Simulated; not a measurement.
# Al2H6, PBE: a self-consistent calculation at fixed positions

Program: an electronic-structure code (development build), plane waves with its own PAW datasets. The cell is strained, with displaced atoms. It was generated, and needn't be a real material.

## Input

Lengths are in Å, energies in eV and positions fractional. Keys for the starting density, mixing and convergence are left out.

```yaml
crystal:
  lattice:
    - [2.24916, 3.822265, -0.003135]
    - [-2.194688, 3.790816, -0.026687]
    - [0.00267, -2.55292, 3.898103]
  atoms:
    - { symbol: Al, position: [0.018057, 0.985385, 0.991325] }
    - { symbol: Al, position: [0.495123, 0.490959, 0.50224] }
    - { symbol: H, position: [0.886574, 0.618778, 0.76268] }
    - { symbol: H, position: [0.228474, 0.904986, 0.747182] }
    - { symbol: H, position: [0.61709, 0.231426, 0.736955] }
    - { symbol: H, position: [0.118008, 0.379643, 0.257659] }
    - { symbol: H, position: [0.743186, 0.142807, 0.244634] }
    - { symbol: H, position: [0.36849, 0.760976, 0.260965] }
kpoints:
  mp_grid: { grid: [5, 5, 5], shift: [0.5, 0.0, 0.0] }
magnetization:
  spin_polarized: false
scf:
  occupations: { method: fermi_dirac }
  lower_state_search: "off"
hamiltonian:
  pseudopotentials: { kind: paw }
  xc: pbe
basis:
  ecutwfc: 420
```

## Result

- Free energy: -1170.1131 eV per cell, -146.2641 eV per atom (its zero depends on the PAW datasets)
- Energy extrapolated to zero smearing: -1170.1131 eV per cell
- Valence electrons: 12
- k-points at the start of the run: 63
- Spin: not polarised

Electrons near each atom are the smooth valence density's integral over a sphere (radii in Å: Al 1.40, H 0.66). The spheres may overlap, only waves up to 11 Å⁻¹ are summed, and the values aren't ionic charges.

| Atom | Electrons |
|---|---|
| Al 1 | 2.59 |
| Al 2 | 2.49 |
| H 3 | 0.75 |
| H 4 | 0.75 |
| H 5 | 0.74 |
| H 6 | 0.75 |
| H 7 | 0.74 |
| H 8 | 0.75 |

Long-wave Fourier components of the smooth valence density, as its integral over the cell times exp(-iG·r), in electrons:

| h k l | d, Å | Re | Im |
|---|---|---|---|
| 0 0 1 | 3.888 | -0.08 | 0.04 |
| 1 0 0 | 3.672 | 0.14 | -0.18 |
| 1 1 -1 | 3.627 | 0.07 | 0.02 |
| 0 1 0 | 3.611 | 0.15 | -0.17 |
| 1 0 -1 | 3.212 | 1.87 | -0.10 |
| 0 1 -1 | 3.211 | 1.74 | -0.06 |
| 1 1 0 | 3.176 | 1.70 | 0.08 |
| 1 0 1 | 2.333 | -0.37 | 0.16 |
| 1 1 -2 | 2.324 | -0.58 | 0.18 |
| 0 1 1 | 2.302 | -0.48 | 0.25 |
| 1 -1 0 | 2.222 | -1.73 | -0.24 |
| 2 1 -1 | 2.217 | -1.70 | -0.05 |
| 1 2 -1 | 2.190 | -1.59 | -0.09 |
| 0 1 -2 | 2.002 | 0.11 | 0.22 |

This state isn't known to be the ground state.
